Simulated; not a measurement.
# AgI, PBE with spin-orbit coupling: a self-consistent calculation at fixed positions

Program: an electronic-structure code (development build), plane waves with its own PAW datasets. The cell matches entry 9011693 of the Crystallography Open Database, at 1.026 times its volume per atom.

## Input

Lengths are in Å, energies in eV and positions fractional. Keys for the starting density, mixing and convergence are left out.

```yaml
crystal:
  lattice:
    - [0.0, 3.277945, 3.277945]
    - [3.277945, 0.0, 3.277945]
    - [3.277945, 3.277945, 0.0]
  atoms:
    - { symbol: Ag, position: [0.25, 0.25, 0.25] }
    - { symbol: I, position: [0.0, 0.0, 0.0] }
kpoints:
  mp_grid: { grid: [5, 5, 5], shift: [0.0, 0.0, 0.0] }
magnetization:
  noncollinear: true
  spin_orbit: true
scf:
  occupations: { method: methfessel_paxton, width: 0.0279 }
hamiltonian:
  pseudopotentials: { kind: paw_fr }
  xc: pbe
basis:
  ecutwfc: 420
```

## Result

- Free energy: -15109.3817 eV per cell, -7554.6909 eV per atom (its zero depends on the PAW datasets)
- Energy extrapolated to zero smearing: -15109.3817 eV per cell
- Valence electrons: 36
- k-points at the start of the run: 10
- Spin: spinor wavefunctions, with every site's spin moment under 0.01 μB

Electrons near each atom are the smooth valence density's integral over a sphere (radii in Å: Ag 1.40, I 1.40). The spheres may overlap, only waves up to 11 Å⁻¹ are summed, and the values aren't ionic charges.

| Atom | Electrons |
|---|---|
| Ag 1 | 17.97 |
| I 2 | 15.11 |

Long-wave Fourier components of the smooth valence density, as its integral over the cell times exp(-iG·r), in electrons:

| h k l | d, Å | Re | Im |
|---|---|---|---|
| 1 1 1 | 3.785 | 12.0 | 14.5 |
| 0 1 0 | 3.785 | 12.0 | -14.5 |
| 1 0 0 | 3.785 | 12.0 | -14.5 |
| 0 0 1 | 3.785 | 12.0 | -14.5 |
| 0 1 1 | 3.278 | -2.56 | 0.00 |
| 1 0 1 | 3.278 | -2.56 | 0.00 |
| 1 1 0 | 3.278 | -2.56 | 0.00 |
| 1 1 2 | 2.318 | 17.8 | 0.00 |
| 1 -1 0 | 2.318 | 17.8 | 0.00 |
| 0 1 -1 | 2.318 | 17.8 | 0.00 |
| 1 0 -1 | 2.318 | 17.8 | 0.00 |
| 1 2 1 | 2.318 | 17.8 | 0.00 |
| 2 1 1 | 2.318 | 17.8 | 0.00 |
| 0 2 1 | 1.977 | 6.36 | 8.27 |

This state isn't known to be the ground state.
